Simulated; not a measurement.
# RbF3V, a composed functional: a self-consistent calculation at fixed positions

Program: an electronic-structure code (development build), plane waves with its own PAW datasets. The cell is strained, with displaced atoms. It was generated, and needn't be a real material.

## Input

Lengths are in Å, energies in eV and positions fractional. Keys for the starting density, mixing and convergence are left out.

```yaml
crystal:
  lattice:
    - [4.102886, -0.016208, -0.037217]
    - [-0.016208, 3.940765, -0.013245]
    - [-0.037217, -0.013245, 4.233076]
  atoms:
    - { symbol: Rb, position: [0.992885, 0.076595, 0.051907], spin: 0.0 }
    - { symbol: F, position: [0.517221, 0.52403, 0.029916], spin: 0.0 }
    - { symbol: F, position: [0.020017, 0.543598, 0.451876], spin: 0.0 }
    - { symbol: F, position: [0.50258, 0.019847, 0.507894], spin: 0.0 }
    - { symbol: V, position: [0.485502, 0.539035, 0.463486], spin: 2.0 }
kpoints:
  mp_grid: { grid: [3, 3, 3], shift: [0, 0, 0] }
magnetization:
  spin_polarized: true
scf:
  occupations: { method: gaussian, width: 0.0365 }
hamiltonian:
  pseudopotentials: { kind: paw }
  xc:
    exchange: pbe
    correlation: pbe
    exx: { coeff: 0.459, omega: 0.178 }
basis:
  ecutwfc: 420
```

## Result

The hybrid ran on the mesh above. Its free energy and density were then corrected to a 5×5×4 mesh, by adding the change that a PBE run showed between the two meshes.

- Free energy: -8613.5119 eV per cell, -1722.7024 eV per atom (its zero depends on the PAW datasets)
- Valence electrons: 43
- k-points at the start of the run: 14
- Spin: collinear
- Total spin moment of the cell: about 3.0 μB

Electrons near each atom are the smooth valence density's integral over a sphere (radii in Å: Rb 1.40, F 0.96, V 1.40). The spheres may overlap, only waves up to 11 Å⁻¹ are summed, and the values aren't ionic charges. The spin moments are the program's own, from other spheres that don't overlap.

| Atom | Electrons | Spin moment, μB |
|---|---|---|
| Rb 1 | 7.53 | 0.00 |
| F 2 | 6.85 | 0.03 |
| F 3 | 6.85 | 0.03 |
| F 4 | 6.85 | 0.03 |
| V 5 | 12.87 | 2.07 |

Long-wave Fourier components of the smooth valence density, as its integral over the cell times exp(-iG·r), in electrons:

| h k l | d, Å | Re | Im |
|---|---|---|---|
| 0 0 1 | 4.232 | -10.4 | -6.95 |
| 1 0 0 | 4.102 | -10.4 | -0.66 |
| 0 1 0 | 3.941 | -10.5 | 1.64 |
| 1 0 -1 | 2.972 | 7.12 | 2.38 |
| 1 0 1 | 2.920 | 6.52 | 1.80 |
| 0 1 -1 | 2.894 | 4.90 | -7.18 |
| 0 1 1 | 2.875 | 5.87 | -0.04 |
| 1 -1 0 | 2.853 | 5.73 | 3.50 |
| 1 1 0 | 2.830 | 6.40 | -1.39 |
| 1 -1 -1 | 2.374 | 8.93 | 2.50 |
| 1 1 -1 | 2.372 | 9.43 | -1.52 |
| 1 -1 1 | 2.358 | 10.6 | -1.57 |
| 1 1 1 | 2.334 | 8.60 | -5.83 |
| 0 0 2 | 2.116 | 19.2 | 1.89 |

This state isn't known to be the ground state.
